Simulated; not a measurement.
# Sr4Cl8, a composed functional: a self-consistent calculation at fixed positions

Program: an electronic-structure code (development build), plane waves with its own PAW datasets. The cell is disordered. It was generated, and needn't be a real material.

## Input

Lengths are in Å, energies in eV and positions fractional. Keys for the starting density, mixing and convergence are left out.

```yaml
crystal:
  lattice:
    - [8.488168, 0.70811, 1.059327]
    - [0.633742, 6.362536, 1.249285]
    - [-0.339578, 0.411831, 6.942909]
  atoms:
    - { symbol: Sr, position: [0.295167, 0.696661, 0.80931] }
    - { symbol: Sr, position: [0.731441, 0.473679, 0.659169] }
    - { symbol: Sr, position: [0.579369, 0.994665, 0.996928] }
    - { symbol: Sr, position: [0.899271, 0.307482, 0.179173] }
    - { symbol: Cl, position: [0.307978, 0.305364, 0.207173] }
    - { symbol: Cl, position: [0.913934, 0.800527, 0.352173] }
    - { symbol: Cl, position: [0.518883, 0.540826, 0.271358] }
    - { symbol: Cl, position: [0.135682, 0.271808, 0.77183] }
    - { symbol: Cl, position: [0.413998, 0.297374, 0.591301] }
    - { symbol: Cl, position: [0.212553, 0.620321, 0.386802] }
    - { symbol: Cl, position: [0.528633, 0.945781, 0.471676] }
    - { symbol: Cl, position: [0.946896, 0.97758, 0.669131] }
kpoints:
  mp_grid: { grid: [2, 3, 3], shift: [0.5, 0.0, 0.5] }
magnetization:
  spin_polarized: false
scf:
  occupations: { method: fermi_dirac, width: 0.022 }
  lower_state_search: "off"
hamiltonian:
  pseudopotentials: { kind: paw }
  xc: { exchange: r2scan, correlation: pbesol }
basis:
  ecutwfc: 500
```

## Result

- Free energy: -22955.5806 eV per cell, -1912.9651 eV per atom (its zero depends on the PAW datasets)
- Energy extrapolated to zero smearing: -22955.5789 eV per cell
- Valence electrons: 96
- k-points at the start of the run: 9
- Spin: not polarised

Electrons near each atom are the smooth valence density's integral over a sphere (radii in Å: Sr 1.40, Cl 1.28). The spheres may overlap, only waves up to 11 Å⁻¹ are summed, and the values aren't ionic charges.

| Atom | Electrons |
|---|---|
| Sr 1 | 7.86 |
| Sr 2 | 7.91 |
| Sr 3 | 7.88 |
| Sr 4 | 7.86 |
| Cl 5 | 6.25 |
| Cl 6 | 6.21 |
| Cl 7 | 6.20 |
| Cl 8 | 6.21 |
| Cl 9 | 6.28 |
| Cl 10 | 6.21 |
| Cl 11 | 6.24 |
| Cl 12 | 6.21 |

Long-wave Fourier components of the smooth valence density, as its integral over the cell times exp(-iG·r), in electrons:

| h k l | d, Å | Re | Im |
|---|---|---|---|
| 1 0 0 | 8.405 | -7.26 | -3.91 |
| 0 0 1 | 6.749 | -11.2 | -0.24 |
| 0 1 0 | 6.206 | -6.40 | -4.18 |
| 1 1 0 | 5.510 | 0.45 | 6.20 |
| 1 0 1 | 5.348 | 2.59 | 1.53 |
| 0 1 1 | 5.216 | 4.65 | -1.05 |
| 1 0 -1 | 5.181 | -2.98 | -2.16 |
| 1 1 1 | 4.845 | 2.16 | -2.46 |
| 1 -1 0 | 4.598 | 1.63 | 8.42 |
| 2 0 0 | 4.202 | 3.26 | 7.38 |
| 0 1 -1 | 4.114 | 3.12 | -10.0 |
| 1 -1 -1 | 4.109 | -10.2 | 9.33 |
| 1 1 -1 | 3.858 | -7.72 | -9.63 |
| 2 1 0 | 3.828 | 19.8 | -3.87 |

This state isn't known to be the ground state.
